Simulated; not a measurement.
# V2Cl2O2, HSE06: a self-consistent calculation at fixed positions

Program: an electronic-structure code (development build), plane waves with its own PAW datasets. The cell is strained, with displaced atoms. It was generated, and needn't be a real material.

## Input

Lengths are in Å, energies in eV and positions fractional. Keys for the starting density, mixing and convergence are left out.

```yaml
crystal:
  lattice:
    - [3.74086, 0.010916, -0.025321]
    - [0.00953, 3.262715, -0.01058]
    - [-0.052987, -0.025361, 7.836318]
  atoms:
    - { symbol: V, position: [0.015173, 0.502502, 0.134585], spin: 2.0 }
    - { symbol: V, position: [0.483257, 0.011027, 0.902905], spin: 2.0 }
    - { symbol: Cl, position: [0.01756, 0.007256, 0.348803] }
    - { symbol: Cl, position: [0.44678, 0.479157, 0.676527] }
    - { symbol: O, position: [0.016504, 0.982059, 0.956403] }
    - { symbol: O, position: [0.526961, 0.493908, 0.042425] }
kpoints:
  mp_grid: { grid: [5, 6, 3], shift: [0, 0, 0] }
magnetization:
  spin_polarized: true
scf:
  occupations: { method: gaussian, width: 0.1031 }
hamiltonian:
  pseudopotentials: { kind: paw }
  xc: hse06
basis:
  ecutwfc: 420
```

## Result

- Free energy: -9124.6836 eV per cell, -1520.7806 eV per atom (its zero depends on the PAW datasets)
- Energy extrapolated to zero smearing: -9124.6836 eV per cell
- Valence electrons: 52
- k-points at the start of the run: 46
- Spin: collinear
- Total spin moment of the cell: about 4.0 μB

Electrons near each atom are the smooth valence density's integral over a sphere (radii in Å: V 1.40, Cl 1.28, O 0.95). The spheres may overlap, only waves up to 11 Å⁻¹ are summed, and the values aren't ionic charges. The spin moments are the program's own, from other spheres that don't overlap.

| Atom | Electrons | Spin moment, μB |
|---|---|---|
| V 1 | 12.40 | 1.55 |
| V 2 | 13.00 | 1.40 |
| Cl 3 | 6.31 | 0.00 |
| Cl 4 | 6.30 | 0.01 |
| O 5 | 5.84 | 0.01 |
| O 6 | 5.86 | 0.01 |

Long-wave Fourier components of the smooth valence density, as its integral over the cell times exp(-iG·r), in electrons:

| h k l | d, Å | Re | Im |
|---|---|---|---|
| 0 0 1 | 7.836 | 22.2 | -1.43 |
| 0 0 2 | 3.918 | 6.56 | 0.20 |
| 1 0 0 | 3.741 | 0.26 | -3.54 |
| 1 0 -1 | 3.393 | -3.08 | 15.8 |
| 1 0 1 | 3.358 | -0.85 | -16.0 |
| 0 1 0 | 3.263 | 0.00 | -0.82 |
| 0 1 -1 | 3.019 | 0.24 | -6.88 |
| 0 1 1 | 3.005 | 1.31 | 7.35 |
| 1 0 -2 | 2.724 | -3.06 | 6.26 |
| 1 0 2 | 2.687 | -2.66 | -4.70 |
| 0 0 3 | 2.612 | 3.11 | 1.72 |
| 0 1 -2 | 2.515 | 3.85 | -22.0 |
| 0 1 2 | 2.499 | 4.06 | 22.5 |
| 1 1 0 | 2.466 | -1.66 | 0.77 |

This state isn't known to be the ground state. A hybrid can settle in a wrong state on a partly filled d or f shell, so these values are doubtful.
